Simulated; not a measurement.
# CrFe, LDA with spin-orbit coupling: a self-consistent calculation at fixed positions

Program: an electronic-structure code (development build), plane waves with its own PAW datasets. The cell is a known structure type with other elements put in, at an estimated volume, with no exact symmetry. It was generated, and needn't be a real material.

## Input

Lengths are in Å, energies in eV and positions fractional. Keys for the starting density, mixing and convergence are left out.

```yaml
crystal:
  lattice:
    - [2.51502068, 0.00497738, -0.05383541]
    - [0.00779908, 2.52500416, 0.10739946]
    - [0.13683173, -0.0940964, 3.71265487]
  atoms:
    - { symbol: Cr, position: [0.980243289, 0.996902059, 0.982255088], spin: 2.51, spin_axis: [0.0, 0.0, 1.0] }
    - { symbol: Fe, position: [0.491938803, 0.509567068, 0.511395721], spin: 3.35, spin_axis: [0.86603, 0.0, -0.5] }
kpoints:
  mp_grid: { grid: [7, 7, 5], shift: [0.5, 0.5, 0.0] }
magnetization:
  noncollinear: true
  spin_orbit: true
scf:
  occupations: { method: fermi_dirac }
hamiltonian:
  pseudopotentials: { kind: paw_fr }
  xc: lda
basis:
  ecutwfc: 420
```

## Result

The moments were held by a constraint that the input above leaves out: spin_locking {"lock_directions": true}.

- Free energy: -7742.8965 eV per cell, -3871.4482 eV per atom (its zero depends on the PAW datasets)
- Energy extrapolated to zero smearing: -7742.8469 eV per cell
- Valence electrons: 30
- k-points at the start of the run: 245
- Spin: spinor wavefunctions
- Total spin moment of the cell: about (0.8, 0.0, -0.3) μB

Electrons near each atom are the smooth valence density's integral over a sphere (radii in Å: Cr 1.40, Fe 1.40). The spheres may overlap, only waves up to 11 Å⁻¹ are summed, and the values aren't ionic charges. The spin moments are the program's own, under a smooth weight round each atom that overlaps its neighbours', so an atom can show some of a neighbour's spin and they needn't add up to the total.

| Atom | Electrons | Spin moment (x, y, z), μB |
|---|---|---|
| Cr 1 | 13.80 | 0.01, 0.00, 0.16 |
| Fe 2 | 16.09 | 0.79, 0.00, -0.45 |

Long-wave Fourier components of the smooth valence density, as its integral over the cell times exp(-iG·r), in electrons:

| h k l | d, Å | Re | Im |
|---|---|---|---|
| 0 0 1 | 3.715 | -2.13 | 2.11 |
| 0 1 0 | 2.527 | -1.99 | 0.78 |
| 1 0 0 | 2.515 | -2.05 | 0.50 |
| 0 1 1 | 2.106 | 15.5 | -0.25 |
| 1 0 1 | 2.098 | 15.4 | 1.42 |
| 0 1 -1 | 2.073 | 15.4 | -0.53 |
| 1 0 -1 | 2.068 | 15.3 | 1.13 |
| 0 0 2 | 1.858 | 13.5 | 0.23 |
| 1 1 0 | 1.786 | 13.0 | 0.74 |
| 1 -1 0 | 1.779 | 12.9 | 1.40 |
| 1 1 1 | 1.625 | -1.71 | 1.79 |
| 1 -1 -1 | 1.605 | -1.45 | -1.20 |
| 1 -1 1 | 1.604 | -1.66 | 0.80 |
| 1 1 -1 | 1.595 | -1.54 | -0.24 |
